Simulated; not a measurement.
# Ni2Cs2F6, a composed functional: a self-consistent calculation at fixed positions

Program: an electronic-structure code (development build), plane waves with its own PAW datasets. The cell is disordered. It was generated, and needn't be a real material.

## Input

Lengths are in Å, energies in eV and positions fractional. Keys for the starting density, mixing and convergence are left out.

```yaml
crystal:
  lattice:
    - [5.629244, 0.981401, -0.425473]
    - [0.865642, 7.107059, -0.837519]
    - [0.064572, -0.319844, 4.918022]
  atoms:
    - { symbol: Ni, position: [0.105585, 0.173853, 0.304496] }
    - { symbol: Ni, position: [0.513113, 0.924546, 0.188398] }
    - { symbol: Cs, position: [0.783328, 0.415678, 0.84861] }
    - { symbol: Cs, position: [0.182336, 0.812124, 0.634347] }
    - { symbol: F, position: [0.769797, 0.081248, 0.398786] }
    - { symbol: F, position: [0.374066, 0.193912, 0.63352] }
    - { symbol: F, position: [0.305136, 0.184862, 0.964203] }
    - { symbol: F, position: [0.703622, 0.82409, 0.79684] }
    - { symbol: F, position: [0.013053, 0.483453, 0.385739] }
    - { symbol: F, position: [0.857261, 0.940369, 0.087293] }
kpoints:
  mp_grid: { grid: [4, 3, 4], shift: [0.5, 0.0, 0.0] }
magnetization:
  spin_polarized: false
scf:
  occupations: { method: cold, width: 0.1263 }
  lower_state_search: "off"
hamiltonian:
  pseudopotentials: { kind: paw }
  xc: { exchange: r2scan, correlation: pbe }
basis:
  ecutwfc: 500
```

## Result

- Free energy: -27910.6734 eV per cell, -2791.0673 eV per atom (its zero depends on the PAW datasets)
- Energy extrapolated to zero smearing: -27910.6708 eV per cell
- Valence electrons: 96
- k-points at the start of the run: 24
- Spin: not polarised

Electrons near each atom are the smooth valence density's integral over a sphere (radii in Å: Ni 1.38, Cs 1.40, F 0.96). The spheres may overlap, only waves up to 11 Å⁻¹ are summed, and the values aren't ionic charges.

| Atom | Electrons |
|---|---|
| Ni 1 | 17.11 |
| Ni 2 | 17.02 |
| Cs 3 | 6.72 |
| Cs 4 | 6.72 |
| F 5 | 6.68 |
| F 6 | 6.64 |
| F 7 | 6.65 |
| F 8 | 6.68 |
| F 9 | 6.71 |
| F 10 | 6.67 |

Long-wave Fourier components of the smooth valence density, as the integral over the cell of the density times exp(-iG·r), in electrons:

| h k l | d, Å | Re | Im |
|---|---|---|---|
| 0 1 0 | 6.793 | 32.7 | -12.3 |
| 1 0 0 | 5.473 | 3.25 | -1.70 |
| 1 1 0 | 5.027 | -29.8 | -12.4 |
| 0 0 1 | 4.849 | -0.70 | -19.7 |
| 0 1 -1 | 4.295 | 14.7 | 26.1 |
| 1 1 -1 | 3.765 | 5.71 | -9.90 |
| 1 -1 0 | 3.765 | 3.14 | 11.6 |
| 0 1 1 | 3.671 | -1.76 | -9.80 |
| 1 0 -1 | 3.667 | -8.08 | 14.0 |
| 1 0 1 | 3.592 | -15.1 | -0.15 |
| 0 2 0 | 3.396 | 0.50 | 2.78 |
| 1 2 0 | 3.350 | -19.0 | 5.85 |
| 1 1 1 | 3.267 | -18.9 | 8.27 |
| 1 -1 1 | 3.091 | 26.7 | 3.82 |

This state isn't known to be the ground state. Spin polarisation was switched off, and a magnetic state may lie much lower.
